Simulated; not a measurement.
# P10Gd2, PBE: a self-consistent calculation at fixed positions

Program: an electronic-structure code (development build), plane waves with its own PAW datasets. The cell is strained, with displaced atoms. It was generated, and needn't be a real material.

## Input

Lengths are in Å, energies in eV and positions fractional. Keys for the starting density, mixing and convergence are left out.

```yaml
crystal:
  lattice:
    - [4.633631, -0.058873, -0.015614]
    - [-0.112847, 9.836915, -0.085698]
    - [-1.116341, -0.033576, 5.57915]
  atoms:
    - { symbol: P, position: [0.298818, 0.250977, 0.898369] }
    - { symbol: P, position: [0.713769, 0.745804, 0.11418] }
    - { symbol: P, position: [0.378265, 0.592433, 0.044939] }
    - { symbol: P, position: [0.613332, 0.08342, 0.965624] }
    - { symbol: P, position: [0.635312, 0.406119, 0.951046] }
    - { symbol: P, position: [0.388427, 0.907781, 0.038791] }
    - { symbol: P, position: [0.294639, 0.532354, 0.403634] }
    - { symbol: P, position: [0.704906, 0.03671, 0.582263] }
    - { symbol: P, position: [0.696635, 0.46933, 0.605389] }
    - { symbol: P, position: [0.284507, 0.972901, 0.391793] }
    - { symbol: Gd, position: [0.996425, 0.256374, 0.330372] }
    - { symbol: Gd, position: [0.999946, 0.738678, 0.650913] }
kpoints:
  mp_grid: { grid: [4, 2, 3], shift: [0.5, 0.0, 0.0] }
magnetization:
  spin_polarized: false
scf:
  occupations: { method: fermi_dirac }
  lower_state_search: "off"
hamiltonian:
  pseudopotentials: { kind: paw }
  xc: pbe
basis:
  ecutwfc: 420
```

## Result

- Free energy: -26212.2311 eV per cell, -2184.3526 eV per atom (its zero depends on the PAW datasets)
- Energy extrapolated to zero smearing: -26211.3520 eV per cell
- Valence electrons: 86
- k-points at the start of the run: 12
- Spin: not polarised

Electrons near each atom are the smooth valence density's integral over a sphere (radii in Å: P 1.39, Gd 1.40). The spheres may overlap, only waves up to 11 Å⁻¹ are summed, and the values aren't ionic charges.

| Atom | Electrons |
|---|---|
| P 1 | 4.71 |
| P 2 | 4.74 |
| P 3 | 4.82 |
| P 4 | 4.87 |
| P 5 | 4.90 |
| P 6 | 4.94 |
| P 7 | 4.77 |
| P 8 | 4.62 |
| P 9 | 4.85 |
| P 10 | 4.69 |
| Gd 11 | 15.78 |
| Gd 12 | 15.77 |

Long-wave Fourier components of the smooth valence density, as its integral over the cell times exp(-iG·r), in electrons:

| h k l | d, Å | Re | Im |
|---|---|---|---|
| 0 1 0 | 9.834 | -1.87 | -0.08 |
| 0 0 1 | 5.575 | -8.03 | -1.52 |
| 0 2 0 | 4.917 | -16.8 | -1.28 |
| 0 1 -1 | 4.886 | 17.1 | -0.22 |
| 0 1 1 | 4.814 | -15.3 | -2.27 |
| 1 0 0 | 4.539 | 13.3 | 0.49 |
| 1 -1 0 | 4.165 | -2.77 | -0.29 |
| 1 1 0 | 4.080 | -0.32 | -0.06 |
| 1 0 -1 | 3.925 | -15.3 | 0.81 |
| 0 2 -1 | 3.720 | 3.52 | 0.18 |
| 1 -1 -1 | 3.659 | -20.9 | 1.08 |
| 0 2 1 | 3.656 | 7.13 | 1.74 |
| 1 1 -1 | 3.631 | 20.5 | -1.42 |
| 1 -2 0 | 3.381 | -26.5 | 0.33 |

This state isn't known to be the ground state.
